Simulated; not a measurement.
# Cs2Te2Ag10S4Mg, PBE: a self-consistent calculation at fixed positions

Program: an electronic-structure code (development build), plane waves with its own PAW datasets. The cell is a crystal's, with a point defect. It was generated, and needn't be a real material.

## Input

Lengths are in Å, energies in eV and positions fractional. Keys for the starting density, mixing and convergence are left out.

```yaml
crystal:
  lattice:
    - [9.000441, 0.044032, -0.183817]
    - [0.022016, 4.521589, 0.025579]
    - [4.260684, 0.088682, 11.278101]
  atoms:
    - { symbol: Cs, position: [0.999791, 0.490529, 0.492111] }
    - { symbol: Cs, position: [0.505947, 0.49954, 0.50036] }
    - { symbol: Te, position: [0.249884, 0.489819, 0.000296] }
    - { symbol: Te, position: [0.742634, 0.48671, 0.004525] }
    - { symbol: Ag, position: [0.006508, 0.998243, 0.995284] }
    - { symbol: Ag, position: [0.494208, 0.993022, 0.005663] }
    - { symbol: Ag, position: [0.392864, 0.499726, 0.198796] }
    - { symbol: Ag, position: [0.900446, 0.499229, 0.196521] }
    - { symbol: Ag, position: [0.148648, 0.012389, 0.19727] }
    - { symbol: Ag, position: [0.653764, 0.014898, 0.197895] }
    - { symbol: Ag, position: [0.098528, 0.502961, 0.803105] }
    - { symbol: Ag, position: [0.596554, 0.504771, 0.803292] }
    - { symbol: Ag, position: [0.346731, 0.00932, 0.800064] }
    - { symbol: Ag, position: [0.843216, 0.99005, 0.803288] }
    - { symbol: S, position: [0.344863, 0.990132, 0.312619] }
    - { symbol: S, position: [0.841787, 0.99779, 0.317365] }
    - { symbol: S, position: [0.152982, 0.006343, 0.68401] }
    - { symbol: S, position: [0.654609, 0.007695, 0.683373] }
    - { symbol: Mg, position: [0.756484, 0.961427, 0.496034] }
kpoints:
  mp_grid: { grid: [2, 4, 2], shift: [0.5, 0.0, 0.5] }
magnetization:
  spin_polarized: false
scf:
  occupations: { method: fermi_dirac }
  lower_state_search: "off"
hamiltonian:
  pseudopotentials: { kind: paw }
  xc: pbe
basis:
  ecutwfc: 420
```

## Result

- Free energy: -106740.7122 eV per cell, -5617.9322 eV per atom (its zero depends on the PAW datasets)
- Energy extrapolated to zero smearing: -106740.6198 eV per cell
- Valence electrons: 274
- k-points at the start of the run: 8
- Spin: not polarised

Electrons near each atom are the smooth valence density's integral over a sphere (radii in Å: Cs 1.40, Te 1.40, Ag 1.40, S 1.32, Mg 1.40). The spheres may overlap, only waves up to 11 Å⁻¹ are summed, and the values aren't ionic charges.

| Atom | Electrons |
|---|---|
| Cs 1 | 6.70 |
| Cs 2 | 6.70 |
| Te 3 | 14.00 |
| Te 4 | 14.00 |
| Ag 5 | 17.89 |
| Ag 6 | 17.89 |
| Ag 7 | 17.97 |
| Ag 8 | 17.94 |
| Ag 9 | 17.96 |
| Ag 10 | 17.96 |
| Ag 11 | 17.94 |
| Ag 12 | 17.94 |
| Ag 13 | 17.96 |
| Ag 14 | 17.94 |
| S 15 | 5.24 |
| S 16 | 5.49 |
| S 17 | 5.22 |
| S 18 | 5.42 |
| Mg 19 | 9.72 |

Long-wave Fourier components of the smooth valence density, as its integral over the cell times exp(-iG·r), in electrons:

| h k l | d, Å | Re | Im |
|---|---|---|---|
| 0 0 1 | 11.362 | 80.0 | -1.24 |
| 1 0 0 | 8.485 | 0.20 | 7.91 |
| 1 0 1 | 8.246 | -0.21 | -11.2 |
| 1 0 -1 | 5.916 | -0.76 | -9.89 |
| 0 0 2 | 5.681 | -37.4 | -0.06 |
| 1 0 2 | 5.679 | -0.47 | 10.5 |
| 0 1 0 | 4.521 | 21.2 | -1.32 |
| 2 0 1 | 4.497 | 21.4 | -0.51 |
| 2 0 0 | 4.242 | -0.21 | -0.92 |
| 0 1 1 | 4.218 | -0.82 | -2.67 |
| 0 1 -1 | 4.184 | 4.52 | -3.53 |
| 1 0 -2 | 4.126 | 0.37 | 6.02 |
| 2 0 2 | 4.123 | 4.37 | -0.41 |
| 1 1 0 | 3.999 | -2.17 | 7.79 |

This state isn't known to be the ground state.
